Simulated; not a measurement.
# Ge4Nd4In2, PBE: a self-consistent calculation at fixed positions

Program: an electronic-structure code (development build), plane waves with its own PAW datasets. The cell is strained, with displaced atoms. It was generated, and needn't be a real material.

## Input

Lengths are in Å, energies in eV and positions fractional. Keys for the starting density, mixing and convergence are left out.

```yaml
crystal:
  lattice:
    - [7.284202, -0.037325, 0.141504]
    - [-0.037325, 7.470202, -0.0546]
    - [0.081642, -0.031502, 4.420284]
  atoms:
    - { symbol: Ge, position: [0.360444, 0.893677, 0.965609] }
    - { symbol: Ge, position: [0.090311, 0.365392, 0.026779] }
    - { symbol: Ge, position: [0.61829, 0.132172, 0.946637] }
    - { symbol: Ge, position: [0.899273, 0.590248, 0.972008] }
    - { symbol: Nd, position: [0.180461, 0.665007, 0.398935] }
    - { symbol: Nd, position: [0.33726, 0.182415, 0.524909] }
    - { symbol: Nd, position: [0.839442, 0.323639, 0.576901] }
    - { symbol: Nd, position: [0.699273, 0.799928, 0.451951] }
    - { symbol: In, position: [0.983869, 0.022197, 0.993899] }
    - { symbol: In, position: [0.502335, 0.501384, 0.944136] }
kpoints:
  mp_grid: { grid: [3, 3, 4], shift: [0.0, 0.5, 0.5] }
magnetization:
  spin_polarized: false
scf:
  occupations: { method: fermi_dirac }
  lower_state_search: "off"
hamiltonian:
  pseudopotentials: { kind: paw }
  xc: pbe
basis:
  ecutwfc: 420
```

## Result

- Free energy: -57697.9525 eV per cell, -5769.7953 eV per atom (its zero depends on the PAW datasets)
- Energy extrapolated to zero smearing: -57696.7763 eV per cell
- Valence electrons: 138
- k-points at the start of the run: 18
- Spin: not polarised

Electrons near each atom are the smooth valence density's integral over a sphere (radii in Å: Ge 1.40, Nd 1.40, In 1.40). The spheres may overlap, only waves up to 11 Å⁻¹ are summed, and the values aren't ionic charges.

| Atom | Electrons |
|---|---|
| Ge 1 | 12.99 |
| Ge 2 | 13.35 |
| Ge 3 | 13.09 |
| Ge 4 | 13.32 |
| Nd 5 | 11.60 |
| Nd 6 | 11.58 |
| Nd 7 | 11.76 |
| Nd 8 | 11.49 |
| In 9 | 11.54 |
| In 10 | 11.50 |

Long-wave Fourier components of the smooth valence density, as its integral over the cell times exp(-iG·r), in electrons:

| h k l | d, Å | Re | Im |
|---|---|---|---|
| 0 1 0 | 7.469 | -3.60 | -5.80 |
| 1 0 0 | 7.280 | 5.00 | 1.30 |
| 1 -1 0 | 5.239 | -16.1 | -0.89 |
| 1 1 0 | 5.188 | -12.5 | -3.89 |
| 0 0 1 | 4.418 | 29.6 | 7.61 |
| 1 0 1 | 3.841 | -3.43 | -7.24 |
| 0 1 -1 | 3.826 | -10.1 | -5.34 |
| 0 1 1 | 3.779 | 10.8 | -1.97 |
| 0 2 0 | 3.735 | 1.29 | -3.94 |
| 1 0 -1 | 3.715 | 11.0 | 6.45 |
| 2 0 0 | 3.640 | 5.34 | 5.49 |
| 1 -1 1 | 3.441 | 0.33 | -2.78 |
| 1 1 1 | 3.392 | 8.80 | -1.09 |
| 1 -2 0 | 3.336 | -4.44 | -2.46 |

This state isn't known to be the ground state.
